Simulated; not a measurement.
# Lu2Se4, a composed functional: a self-consistent calculation at fixed positions

Program: an electronic-structure code (development build), plane waves with its own PAW datasets. The cell is a known structure type with other elements put in, at an estimated volume. It was generated, and needn't be a real material.

## Input

Lengths are in Å, energies in eV and positions fractional. Keys for the starting density, mixing and convergence are left out.

```yaml
crystal:
  lattice:
    - [0.0, 4.055848, 4.055848]
    - [4.055848, 0.0, 4.055848]
    - [4.055848, 4.055848, 0.0]
  atoms:
    - { symbol: Lu, position: [0.0, 0.0, 0.0] }
    - { symbol: Lu, position: [0.25, 0.25, 0.25] }
    - { symbol: Se, position: [0.625, 0.625, 0.625] }
    - { symbol: Se, position: [0.125, 0.625, 0.625] }
    - { symbol: Se, position: [0.625, 0.625, 0.125] }
    - { symbol: Se, position: [0.625, 0.125, 0.625] }
kpoints:
  mp_grid: { grid: [2, 2, 2], shift: [0, 0, 0] }
magnetization:
  spin_polarized: false
scf:
  occupations: { method: fermi_dirac, width: 0.0166 }
hamiltonian:
  pseudopotentials: { kind: paw }
  xc:
    exchange: pbe
    correlation: pbe
    exx: { coeff: 0.293, omega: 0.279 }
basis:
  ecutwfc: 420
```

## Result

The hybrid ran on the mesh above. Its free energy and density were then corrected to a 4×4×4 mesh, by adding the change that a PBE run showed between the two meshes.

- Free energy: -51347.2193 eV per cell, -8557.8699 eV per atom (its zero depends on the PAW datasets)
- Valence electrons: 114
- k-points at the start of the run: 3
- Spin: not polarised

Electrons near each atom are the smooth valence density's integral over a sphere (radii in Å: Lu 1.40, Se 1.40). The spheres may overlap, only waves up to 11 Å⁻¹ are summed, and the values aren't ionic charges.

| Atom | Electrons |
|---|---|
| Lu 1 | 22.61 |
| Lu 2 | 22.61 |
| Se 3 | 14.87 |
| Se 4 | 14.87 |
| Se 5 | 14.87 |
| Se 6 | 14.87 |

Long-wave Fourier components of the smooth valence density, as its integral over the cell times exp(-iG·r), in electrons:

| h k l | d, Å | Re | Im |
|---|---|---|---|
| 0 0 1 | 4.683 | 1.77 | -1.77 |
| 0 1 0 | 4.683 | 1.77 | -1.77 |
| 1 0 0 | 4.683 | 1.77 | -1.77 |
| 1 1 1 | 4.683 | 1.77 | 1.77 |
| 0 1 -1 | 2.868 | 33.1 | 0.00 |
| 1 0 -1 | 2.868 | 33.1 | 0.00 |
| 1 1 2 | 2.868 | 33.1 | 0.00 |
| 1 2 1 | 2.868 | 33.1 | 0.00 |
| 1 -1 0 | 2.868 | 33.1 | 0.00 |
| 2 1 1 | 2.868 | 33.1 | 0.00 |
| 0 1 2 | 2.446 | 28.2 | 28.2 |
| 0 2 1 | 2.446 | 28.2 | 28.2 |
| 1 0 2 | 2.446 | 28.2 | 28.2 |
| 1 1 -1 | 2.446 | 28.2 | -28.2 |

This state isn't known to be the ground state.
